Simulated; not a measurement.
# Si4Ca2B4, PBE: a self-consistent calculation at fixed positions

Program: an electronic-structure code (development build), plane waves with its own PAW datasets. The cell is a known structure type with other elements put in, then strained and with its atoms displaced. It was generated, and needn't be a real material.

## Input

Lengths are in Å, energies in eV and positions fractional. Keys for the starting density, mixing and convergence are left out.

```yaml
crystal:
  lattice:
    - [0.015491, 4.635648, 2.9822]
    - [-0.023552, -4.635569, 2.982075]
    - [5.311231, 0.022126, -2.98932]
  atoms:
    - { symbol: Si, position: [0.361224, 0.346832, 0.718048] }
    - { symbol: Si, position: [0.6152, 0.648479, 0.252602] }
    - { symbol: Si, position: [0.365163, 0.914236, 0.775527] }
    - { symbol: Si, position: [0.030427, 0.531366, 0.227295] }
    - { symbol: Ca, position: [0.94921, 0.990563, 0.928531] }
    - { symbol: Ca, position: [0.753992, 0.208616, 0.531046] }
    - { symbol: B, position: [0.378157, 0.705132, 0.023274] }
    - { symbol: B, position: [0.644003, 0.310046, 0.993397] }
    - { symbol: B, position: [0.413182, 0.587255, 0.495269] }
    - { symbol: B, position: [0.035086, 0.849683, 0.483638] }
kpoints:
  mp_grid: { grid: [4, 4, 4], shift: [0.0, 0.0, 0.5] }
magnetization:
  spin_polarized: false
scf:
  occupations: { method: fermi_dirac, width: 0.0107 }
  lower_state_search: "off"
hamiltonian:
  pseudopotentials: { kind: paw }
  xc: pbe
basis:
  ecutwfc: 420
```

## Result

- Free energy: -6797.9739 eV per cell, -679.7974 eV per atom (its zero depends on the PAW datasets)
- Energy extrapolated to zero smearing: -6797.9731 eV per cell
- Valence electrons: 48
- k-points at the start of the run: 32
- Spin: not polarised

Electrons near each atom are the smooth valence density's integral over a sphere (radii in Å: Si 1.40, Ca 1.40, B 1.15). The spheres may overlap, only waves up to 11 Å⁻¹ are summed, and the values aren't ionic charges.

| Atom | Electrons |
|---|---|
| Si 1 | 3.66 |
| Si 2 | 4.09 |
| Si 3 | 4.05 |
| Si 4 | 3.90 |
| Ca 5 | 8.54 |
| Ca 6 | 8.52 |
| B 7 | 2.91 |
| B 8 | 3.32 |
| B 9 | 2.84 |
| B 10 | 3.11 |

Long-wave Fourier components of the smooth valence density, as its integral over the cell times exp(-iG·r), in electrons:

| h k l | d, Å | Re | Im |
|---|---|---|---|
| 0 0 1 | 5.307 | -0.41 | 4.38 |
| 1 -1 0 | 4.636 | -0.19 | 3.53 |
| 0 1 -1 | 4.547 | -0.62 | -2.80 |
| 1 0 0 | 4.539 | 1.98 | 5.87 |
| 1 0 -1 | 4.531 | 1.58 | -2.94 |
| 0 1 0 | 4.523 | 4.32 | -2.07 |
| 1 -1 1 | 3.506 | 7.27 | 1.26 |
| 1 -1 -1 | 3.477 | 7.15 | -1.78 |
| 1 1 -1 | 2.982 | 1.21 | -4.61 |
| 0 1 -2 | 2.901 | 7.15 | -8.29 |
| 1 0 1 | 2.894 | 2.45 | -1.79 |
| 1 0 -2 | 2.888 | 2.30 | 2.04 |
| 0 1 1 | 2.882 | 5.57 | 8.16 |
| 1 -2 1 | 2.662 | 9.00 | 7.34 |

This state isn't known to be the ground state.
